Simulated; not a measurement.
# SbIr4O8, a composed functional: a self-consistent calculation at fixed positions

Program: an electronic-structure code (development build), plane waves with its own PAW datasets. The cell is a slab in vacuum. It was generated, and needn't be a real material.

## Input

Lengths are in Å, energies in eV and positions fractional. Keys for the starting density, mixing and convergence are left out.

```yaml
crystal:
  lattice:
    - [7.018057, 0.0, 0.0]
    - [-0.363566, 7.128827, 0.0]
    - [0.0, 0.0, 19.49043708]
  atoms:
    - { symbol: Sb, position: [0.996898, 0.003068, 0.44087468] }
    - { symbol: Ir, position: [0.258884, 0.453335, 0.54349077] }
    - { symbol: Ir, position: [0.567392, 0.115908, 0.56388869] }
    - { symbol: Ir, position: [0.835136, 0.445951, 0.48795507] }
    - { symbol: Ir, position: [0.542738, 0.793259, 0.4593864] }
    - { symbol: O, position: [0.304984, 0.37586, 0.44744957] }
    - { symbol: O, position: [0.641659, 0.255267, 0.49589701] }
    - { symbol: O, position: [0.709804, 0.608224, 0.43611131] }
    - { symbol: O, position: [0.447132, 0.63408, 0.5323587] }
    - { symbol: O, position: [0.090126, 0.610257, 0.48464712] }
    - { symbol: O, position: [0.396283, 0.00968, 0.49252751] }
    - { symbol: O, position: [0.012627, 0.300465, 0.54581039] }
    - { symbol: O, position: [0.71546, 0.882683, 0.53598646] }
kpoints:
  mp_grid: { grid: [3, 3, 1], shift: [0.0, 0.5, 0.0] }
magnetization:
  spin_polarized: false
scf:
  occupations: { method: fermi_dirac }
  lower_state_search: "off"
hamiltonian:
  pseudopotentials: { kind: paw }
  xc:
    exchange: { pbe: { weight: 1.0, kappa: 1.231, mu: 0.1406 } }
    correlation: pbesol
efield:
  axis: 3
  dipole_correction: true
basis:
  ecutwfc: 420
```

## Result

- Free energy: -58226.7888 eV per cell, -4478.9838 eV per atom (its zero depends on the PAW datasets)
- Energy extrapolated to zero smearing: -58226.5348 eV per cell
- Valence electrons: 131
- k-points at the start of the run: 5
- Spin: not polarised

Electrons near each atom are the smooth valence density's integral over a sphere (radii in Å: Sb 1.40, Ir 1.40, O 0.95). The spheres may overlap, only waves up to 11 Å⁻¹ are summed, and the values aren't ionic charges.

| Atom | Electrons |
|---|---|
| Sb 1 | 12.60 |
| Ir 2 | 16.28 |
| Ir 3 | 16.36 |
| Ir 4 | 16.47 |
| Ir 5 | 16.30 |
| O 6 | 5.37 |
| O 7 | 5.83 |
| O 8 | 5.78 |
| O 9 | 5.72 |
| O 10 | 5.50 |
| O 11 | 5.56 |
| O 12 | 5.58 |
| O 13 | 5.49 |

Long-wave Fourier components of the smooth valence density, as its integral over the cell times exp(-iG·r), in electrons:

| h k l | d, Å | Re | Im |
|---|---|---|---|
| 0 0 1 | 19.490 | -124 | -0.84 |
| 0 0 2 | 9.745 | 107 | 1.62 |
| 0 1 0 | 7.129 | -9.10 | -5.48 |
| 1 0 0 | 7.009 | -15.8 | 9.65 |
| 0 1 1 | 6.695 | 18.0 | 3.69 |
| 0 1 -1 | 6.695 | 1.42 | 6.12 |
| 1 0 1 | 6.596 | 17.9 | -15.0 |
| 1 0 -1 | 6.596 | 11.9 | -3.35 |
| 0 0 3 | 6.497 | -80.8 | -2.29 |
| 0 1 2 | 5.754 | -26.0 | -1.02 |
| 0 1 -2 | 5.754 | 3.67 | -5.73 |
| 1 0 2 | 5.690 | -17.8 | 18.0 |
| 1 0 -2 | 5.690 | -6.75 | -2.29 |
| 1 -1 0 | 5.130 | -7.68 | 20.3 |

This state isn't known to be the ground state.
